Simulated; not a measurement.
# NbBr3, a composed functional: a self-consistent calculation at fixed positions

Program: an electronic-structure code (development build), plane waves with its own PAW datasets. The system is an isolated atom, molecule or cluster in a periodic box.

## Input

Lengths are in Å, energies in eV and positions fractional. Keys for the starting density, mixing and convergence are left out.

```yaml
crystal:
  lattice:
    - [16.953029, 0.0, 0.0]
    - [0.0, 16.953029, 0.0]
    - [0.0, 0.0, 16.953029]
  atoms:
    - { symbol: Nb, position: [0.5, 0.5, 0.5] }
    - { symbol: Br, position: [0.656037133, 0.5, 0.5] }
    - { symbol: Br, position: [0.421981433, 0.635132121, 0.5] }
    - { symbol: Br, position: [0.421981433, 0.364867879, 0.5] }
kpoints:
  mp_grid: { grid: [1, 1, 1], shift: [0.0, 0.0, 0.0] }
magnetization:
  spin_polarized: false
scf:
  occupations: { method: gaussian, width: 0.0803 }
  lower_state_search: "off"
hamiltonian:
  pseudopotentials: { kind: paw }
  xc:
    exchange: { pbe: { weight: 1.0, kappa: 0.627, mu: 0.1671 } }
    correlation: pbe
basis:
  ecutwfc: 420
```

## Result

- Free energy: -12772.3924 eV per cell, -3193.0981 eV per atom (its zero depends on the PAW datasets)
- Energy extrapolated to zero smearing: -12772.3561 eV per cell
- Valence electrons: 34
- k-points at the start of the run: 1
- Spin: not polarised

Electrons near each atom are the smooth valence density's integral over a sphere (radii in Å: Nb 1.40, Br 1.40). The spheres may overlap, only waves up to 11 Å⁻¹ are summed, and the values aren't ionic charges.

| Atom | Electrons |
|---|---|
| Nb 1 | 10.87 |
| Br 2 | 5.97 |
| Br 3 | 5.97 |
| Br 4 | 5.97 |

Long-wave Fourier components of the smooth valence density, as its integral over the cell times exp(-iG·r), in electrons:

| h k l | d, Å | Re | Im |
|---|---|---|---|
| 0 0 1 | 16.953 | -33.0 | 0.00 |
| 0 1 0 | 16.953 | -28.4 | 0.00 |
| 1 0 0 | 16.953 | -28.4 | -0.75 |
| 0 1 1 | 11.988 | 27.6 | 0.00 |
| 0 1 -1 | 11.988 | 27.6 | 0.00 |
| 1 0 1 | 11.988 | 27.6 | 0.73 |
| 1 0 -1 | 11.988 | 27.6 | 0.73 |
| 1 1 0 | 11.988 | 23.7 | -1.38 |
| 1 -1 0 | 11.988 | 23.7 | -1.38 |
| 1 1 1 | 9.788 | -23.0 | 1.33 |
| 1 1 -1 | 9.788 | -23.0 | 1.33 |
| 1 -1 1 | 9.788 | -23.0 | 1.33 |
| 1 -1 -1 | 9.788 | -23.0 | 1.33 |
| 0 0 2 | 8.476 | 30.4 | 0.00 |

This state isn't known to be the ground state.
